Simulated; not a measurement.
# N5C3, PBE: a self-consistent calculation at fixed positions

Program: an electronic-structure code (development build), plane waves with its own PAW datasets. The cell is a known structure type with other elements put in, then strained and with its atoms displaced. It was generated, and needn't be a real material.

## Input

Lengths are in Å, energies in eV and positions fractional. Keys for the starting density, mixing and convergence are left out.

```yaml
crystal:
  lattice:
    - [0.030322, 2.23251, -0.034852]
    - [0.018774, -0.058688, 3.757776]
    - [5.685746, 1.220281, -1.868854]
  atoms:
    - { symbol: "N", position: [0.176814, 0.969282, 0.804528] }
    - { symbol: "N", position: [0.857279, 0.167904, 0.234938] }
    - { symbol: "N", position: [0.465143, 0.55801, 0.024523] }
    - { symbol: C, position: [0.620983, 0.779278, 0.634283] }
    - { symbol: C, position: [0.328776, 0.138611, 0.36586] }
    - { symbol: C, position: [0.065416, 0.296786, 0.990364] }
    - { symbol: "N", position: [0.796794, 0.978115, 0.433525] }
    - { symbol: "N", position: [0.207136, 0.551755, 0.53975] }
kpoints:
  mp_grid: { grid: [8, 5, 3], shift: [0.5, 0.5, 0.5] }
magnetization:
  spin_polarized: false
scf:
  occupations: { method: fermi_dirac }
  lower_state_search: "off"
hamiltonian:
  pseudopotentials: { kind: paw }
  xc: pbe
basis:
  ecutwfc: 420
```

## Result

- Free energy: -2654.6306 eV per cell, -331.8288 eV per atom (its zero depends on the PAW datasets)
- Energy extrapolated to zero smearing: -2654.5883 eV per cell
- Valence electrons: 37
- k-points at the start of the run: 60
- Spin: not polarised

Electrons near each atom are the smooth valence density's integral over a sphere (radii in Å: N 1.02, C 1.06). The spheres may overlap, only waves up to 11 Å⁻¹ are summed, and the values aren't ionic charges.

| Atom | Electrons |
|---|---|
| N 1 | 5.66 |
| N 2 | 5.75 |
| N 3 | 5.27 |
| C 4 | 5.49 |
| C 5 | 5.97 |
| C 6 | 5.05 |
| N 7 | 5.83 |
| N 8 | 5.64 |

Long-wave Fourier components of the smooth valence density, as its integral over the cell times exp(-iG·r), in electrons:

| h k l | d, Å | Re | Im |
|---|---|---|---|
| 0 0 1 | 5.678 | -3.08 | -1.40 |
| 0 1 0 | 3.577 | 3.42 | -1.25 |
| 0 1 -1 | 3.555 | 2.76 | -1.99 |
| 0 0 2 | 2.839 | 3.96 | 1.52 |
| 0 1 1 | 2.680 | -8.55 | -3.08 |
| 0 1 -2 | 2.652 | -10.6 | -4.30 |
| 1 0 1 | 2.200 | 3.11 | -1.71 |
| 1 0 0 | 2.178 | 1.15 | -1.76 |
| 0 1 2 | 1.953 | -3.21 | 6.27 |
| 1 -1 1 | 1.945 | 4.26 | -1.01 |
| 1 0 2 | 1.945 | -1.11 | 0.14 |
| 0 1 -3 | 1.935 | -3.62 | 2.25 |
| 1 0 -1 | 1.900 | -3.77 | -0.71 |
| 0 0 3 | 1.893 | 0.22 | -0.36 |

This state isn't known to be the ground state.
